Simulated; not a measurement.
# Ce4Bi3, PBE: a self-consistent calculation at fixed positions

Program: an electronic-structure code (development build), plane waves with its own PAW datasets. The cell is a crystal's, with a point defect. It was generated, and needn't be a real material.

## Input

Lengths are in Å, energies in eV and positions fractional. Keys for the starting density, mixing and convergence are left out.

```yaml
crystal:
  lattice:
    - [-3.200232, 6.812995, 3.522642]
    - [3.194713, -3.243073, 6.712916]
    - [3.208638, 3.37996, 0.061481]
  atoms:
    - { symbol: Ce, position: [0.020133, 0.005901, 0.948067] }
    - { symbol: Ce, position: [0.02443, 0.478161, 0.522827] }
    - { symbol: Ce, position: [0.486443, 0.750227, 0.772006] }
    - { symbol: Ce, position: [0.486337, 0.240308, 0.286716] }
    - { symbol: Bi, position: [0.227449, 0.360852, 0.874494] }
    - { symbol: Bi, position: [0.76326, 0.157018, 0.581378] }
    - { symbol: Bi, position: [0.709399, 0.597931, 0.224197] }
kpoints:
  mp_grid: { grid: [3, 3, 4], shift: [0.5, 0.5, 0.0] }
magnetization:
  spin_polarized: false
scf:
  occupations: { method: fermi_dirac }
  lower_state_search: "off"
hamiltonian:
  pseudopotentials: { kind: paw }
  xc: pbe
basis:
  ecutwfc: 420
```

## Result

- Free energy: -63494.0502 eV per cell, -9070.5786 eV per atom (its zero depends on the PAW datasets)
- Energy extrapolated to zero smearing: -63493.3505 eV per cell
- Valence electrons: 93
- k-points at the start of the run: 19
- Spin: not polarised

Electrons near each atom are the smooth valence density's integral over a sphere (radii in Å: Ce 1.40, Bi 1.40). The spheres may overlap, only waves up to 11 Å⁻¹ are summed, and the values aren't ionic charges.

| Atom | Electrons |
|---|---|
| Ce 1 | 9.22 |
| Ce 2 | 9.31 |
| Ce 3 | 9.24 |
| Ce 4 | 9.27 |
| Bi 5 | 13.11 |
| Bi 6 | 12.99 |
| Bi 7 | 12.97 |

Long-wave Fourier components of the smooth valence density, as the integral over the cell of the density times exp(-iG·r), in electrons:

| h k l | d, Å | Re | Im |
|---|---|---|---|
| 0 1 0 | 8.038 | -11.6 | -15.8 |
| 1 0 0 | 7.760 | -0.51 | 8.63 |
| 1 -1 0 | 5.998 | 7.96 | 10.8 |
| 1 1 0 | 5.243 | -4.55 | -0.50 |
| 1 0 1 | 4.529 | 13.7 | -7.69 |
| 0 0 1 | 4.388 | -1.17 | 5.76 |
| 0 2 0 | 4.019 | -2.69 | -8.51 |
| 1 -1 1 | 4.013 | -2.63 | -7.62 |
| 0 1 1 | 3.914 | 4.55 | 12.8 |
| 1 1 1 | 3.881 | -4.10 | -1.15 |
| 2 0 0 | 3.880 | -3.36 | -7.47 |
| 0 1 -1 | 3.792 | -1.48 | -1.21 |
| 1 -2 0 | 3.781 | -4.62 | -4.52 |
| 2 -1 0 | 3.693 | 6.24 | -2.17 |

This state isn't known to be the ground state. Spin polarisation was switched off, and a magnetic state may lie much lower.
